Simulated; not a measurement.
# Li2Al2O4, a composed functional: a self-consistent calculation at fixed positions

Program: an electronic-structure code (development build), plane waves with its own PAW datasets. The cell is a slab in vacuum. It was generated, and needn't be a real material.

## Input

Lengths are in Å, energies in eV and positions fractional. Keys for the starting density, mixing and convergence are left out.

```yaml
crystal:
  lattice:
    - [2.895659, 0.0, 0.0]
    - [-1.389477, -4.900387, 0.0]
    - [0.0, 0.0, 21.24661023]
  atoms:
    - { symbol: Li, position: [0.02957, 0.990246, 0.40006382] }
    - { symbol: Li, position: [0.532859, 0.887483, 0.51446769] }
    - { symbol: Al, position: [0.789825, 0.454187, 0.45926007] }
    - { symbol: Al, position: [0.262099, 0.37479, 0.57394432] }
    - { symbol: O, position: [0.405665, 0.679464, 0.42753232] }
    - { symbol: O, position: [0.875197, 0.607143, 0.5408082] }
    - { symbol: O, position: [0.197041, 0.231305, 0.49096343] }
    - { symbol: O, position: [0.650851, 0.138193, 0.59993618] }
kpoints:
  mp_grid: { grid: [6, 4, 1], shift: [0.5, 0.0, 0.0] }
magnetization:
  spin_polarized: false
scf:
  occupations: { method: fermi_dirac, width: 0.0407 }
  lower_state_search: "off"
hamiltonian:
  pseudopotentials: { kind: paw }
  xc: { exchange: { rpbe: 0.49, slater: 0.51 }, correlation: pbe }
efield:
  axis: 3
  dipole_correction: true
  amplitude: -0.205
basis:
  ecutwfc: 420
```

## Result

- Free energy: -3682.3832 eV per cell, -460.2979 eV per atom (its zero depends on the PAW datasets)
- Energy extrapolated to zero smearing: -3682.3793 eV per cell
- Valence electrons: 36
- k-points at the start of the run: 12
- Spin: not polarised

Electrons near each atom are the smooth valence density's integral over a sphere (radii in Å: Li 1.40, Al 1.40, O 0.95). The spheres may overlap, only waves up to 11 Å⁻¹ are summed, and the values aren't ionic charges.

| Atom | Electrons |
|---|---|
| Li 1 | 2.69 |
| Li 2 | 3.27 |
| Al 3 | 3.40 |
| Al 4 | 3.18 |
| O 5 | 5.67 |
| O 6 | 5.77 |
| O 7 | 5.75 |
| O 8 | 5.59 |

Long-wave Fourier components of the smooth valence density, as its integral over the cell times exp(-iG·r), in electrons:

| h k l | d, Å | Re | Im |
|---|---|---|---|
| 0 0 1 | 21.247 | -32.7 | 1.27 |
| 0 0 2 | 10.623 | 23.9 | -1.93 |
| 0 0 3 | 7.082 | -13.0 | 1.74 |
| 0 0 4 | 5.312 | 3.23 | -0.96 |
| 0 1 0 | 4.900 | -0.76 | -0.95 |
| 0 1 1 | 4.775 | 5.17 | 1.60 |
| 0 1 -1 | 4.775 | -2.56 | -0.31 |
| 0 1 2 | 4.450 | -8.64 | -1.38 |
| 0 1 -2 | 4.450 | 3.47 | 1.37 |
| 0 0 5 | 4.249 | 2.76 | 0.25 |
| 0 1 3 | 4.030 | 9.44 | 0.63 |
| 0 1 -3 | 4.030 | -1.86 | -1.35 |
| 0 1 4 | 3.602 | -6.85 | -0.03 |
| 0 1 -4 | 3.602 | -1.21 | -0.22 |

This state isn't known to be the ground state.
